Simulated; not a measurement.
# Gd2Pd6B2, r2SCAN +U: a self-consistent calculation at fixed positions

Program: an electronic-structure code (development build), plane waves with its own PAW datasets. The cell matches entry 1511166 of the Crystallography Open Database, at 0.991 times its volume per atom.

## Input

Lengths are in Å, energies in eV and positions fractional. Keys for the starting density, mixing and convergence are left out.

```yaml
crystal:
  lattice:
    - [4.13366273, 0.0, 4.13366273]
    - [0.0, 4.13366273, 0.0]
    - [4.13366273, 0.0, -4.13366273]
  atoms:
    - { symbol: Gd, position: [0.0, 0.0, 0.0], spin: 7.0 }
    - { symbol: Gd, position: [0.5, 0.0, 0.5], spin: -7.0 }
    - { symbol: Pd, position: [0.25, 0.5, 0.75], spin: 1.0 }
    - { symbol: Pd, position: [0.75, 0.5, 0.25], spin: -1.0 }
    - { symbol: Pd, position: [0.0, 0.0, 0.5], spin: 1.0 }
    - { symbol: Pd, position: [0.5, 0.0, 0.0], spin: -1.0 }
    - { symbol: Pd, position: [0.25, 0.5, 0.25], spin: 1.0 }
    - { symbol: Pd, position: [0.75, 0.5, 0.75], spin: -1.0 }
    - { symbol: B, position: [0.0, 0.5, 0.5] }
    - { symbol: B, position: [0.5, 0.5, 0.0] }
kpoints:
  mp_grid: { grid: [3, 4, 3], shift: [0.0, 0.0, 0.0] }
magnetization:
  spin_polarized: true
scf:
  occupations: { method: gaussian, width: 0.2832 }
hamiltonian:
  pseudopotentials: { kind: paw }
  xc: r2scan
  hubbard:
    projectors: atomic
    sites:
      - { species: Gd, l: f, u_eff: 6.52 }
      - { species: Pd, l: d, u_eff: 2.87 }
basis:
  ecutwfc: 500
```

## Result

- Free energy: -60921.6073 eV per cell, -6092.1607 eV per atom (its zero depends on the PAW datasets)
- Energy extrapolated to zero smearing: -60921.4784 eV per cell
- Valence electrons: 150
- k-points at the start of the run: 12
- Spin: collinear
- Total spin moment of the cell: about 0.0 μB

Electrons near each atom are the smooth valence density's integral over a sphere (radii in Å: Gd 1.40, Pd 1.40, B 1.15). The spheres may overlap, only waves up to 11 Å⁻¹ are summed, and the values aren't ionic charges. The spin moments are the program's own, from other spheres that don't overlap.

| Atom | Electrons | Spin moment, μB |
|---|---|---|
| Gd 1 | 15.76 | 7.09 |
| Gd 2 | 15.76 | -7.09 |
| Pd 3 | 17.80 | 0.00 |
| Pd 4 | 17.80 | 0.00 |
| Pd 5 | 17.79 | 0.00 |
| Pd 6 | 17.79 | 0.00 |
| Pd 7 | 17.80 | 0.00 |
| Pd 8 | 17.80 | 0.00 |
| B 9 | 3.43 | 0.00 |
| B 10 | 3.43 | 0.00 |

Long-wave Fourier components of the smooth valence density, as its integral over the cell times exp(-iG·r), in electrons:

| h k l | d, Å | Re | Im |
|---|---|---|---|
| 0 1 0 | 4.134 | -6.42 | 0.00 |
| 1 0 1 | 4.134 | -6.39 | 0.00 |
| 1 0 -1 | 4.134 | -6.39 | 0.00 |
| 0 0 2 | 2.923 | -0.16 | 0.00 |
| 1 1 1 | 2.923 | -0.17 | 0.00 |
| 1 1 -1 | 2.923 | -0.17 | 0.00 |
| 1 -1 1 | 2.923 | -0.17 | 0.00 |
| 1 -1 -1 | 2.923 | -0.17 | 0.00 |
| 2 0 0 | 2.923 | -0.16 | 0.00 |
| 0 1 2 | 2.387 | 70.9 | 0.00 |
| 0 1 -2 | 2.387 | 70.9 | 0.00 |
| 2 1 0 | 2.387 | 70.9 | 0.00 |
| 2 -1 0 | 2.387 | 70.9 | 0.00 |
| 0 2 0 | 2.067 | 61.3 | 0.00 |

This state isn't known to be the ground state.
